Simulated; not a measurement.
# Sm2Al4Si4, PBE: a self-consistent calculation at fixed positions

Program: an electronic-structure code (development build), plane waves with its own PAW datasets. The cell is strained, with displaced atoms. It was generated, and needn't be a real material.

## Input

Lengths are in Å, energies in eV and positions fractional. Keys for the starting density, mixing and convergence are left out.

```yaml
crystal:
  lattice:
    - [6.253545, 3.58671, -0.001462]
    - [-2.044716, 3.517776, 0.032143]
    - [4.122247, 0.078329, 6.777827]
  atoms:
    - { symbol: Sm, position: [0.006275, 0.023374, 0.018481] }
    - { symbol: Sm, position: [0.507147, 0.507431, 0.006889] }
    - { symbol: Al, position: [0.343967, 0.311804, 0.627438] }
    - { symbol: Al, position: [0.84505, 0.82978, 0.62702] }
    - { symbol: Al, position: [0.142179, 0.17631, 0.360798] }
    - { symbol: Al, position: [0.646048, 0.657844, 0.350797] }
    - { symbol: Si, position: [0.028755, 0.633365, 0.264794] }
    - { symbol: Si, position: [0.536871, 0.112424, 0.264393] }
    - { symbol: Si, position: [0.462116, 0.86023, 0.731929] }
    - { symbol: Si, position: [0.953221, 0.363367, 0.737488] }
kpoints:
  mp_grid: { grid: [3, 5, 3], shift: [0.0, 0.0, 0.0] }
magnetization:
  spin_polarized: false
scf:
  occupations: { method: fermi_dirac }
  lower_state_search: "off"
hamiltonian:
  pseudopotentials: { kind: paw }
  xc: pbe
basis:
  ecutwfc: 420
```

## Result

- Free energy: -21176.9206 eV per cell, -2117.6921 eV per atom (its zero depends on the PAW datasets)
- Energy extrapolated to zero smearing: -21176.1261 eV per cell
- Valence electrons: 60
- k-points at the start of the run: 23
- Spin: not polarised

Electrons near each atom are the smooth valence density's integral over a sphere (radii in Å: Sm 1.40, Al 1.40, Si 1.40). The spheres may overlap, only waves up to 11 Å⁻¹ are summed, and the values aren't ionic charges.

| Atom | Electrons |
|---|---|
| Sm 1 | 13.77 |
| Sm 2 | 13.75 |
| Al 3 | 2.23 |
| Al 4 | 2.27 |
| Al 5 | 2.25 |
| Al 6 | 2.31 |
| Si 7 | 3.66 |
| Si 8 | 3.65 |
| Si 9 | 3.51 |
| Si 10 | 3.52 |

Long-wave Fourier components of the smooth valence density, as the integral over the cell of the density times exp(-iG·r), in electrons:

| h k l | d, Å | Re | Im |
|---|---|---|---|
| 0 0 1 | 6.794 | 20.6 | -2.53 |
| 1 0 0 | 6.369 | 0.04 | 0.43 |
| 1 0 1 | 6.367 | -0.03 | -0.90 |
| 0 1 0 | 3.914 | 0.06 | -0.99 |
| 0 1 -1 | 3.881 | -0.30 | -0.22 |
| 1 0 -1 | 3.836 | -0.07 | 0.90 |
| 1 0 2 | 3.835 | -0.27 | -1.61 |
| 2 0 1 | 3.604 | 14.4 | -3.84 |
| 1 -1 1 | 3.552 | 15.0 | -0.55 |
| 1 1 0 | 3.534 | 15.0 | -3.17 |
| 0 0 2 | 3.397 | 12.6 | -3.21 |
| 2 0 0 | 3.185 | 22.2 | -1.33 |
| 2 0 2 | 3.184 | 16.0 | -4.26 |
| 1 -1 0 | 3.166 | 16.2 | 1.07 |

This state isn't known to be the ground state. Spin polarisation was switched off, and a magnetic state may lie much lower.
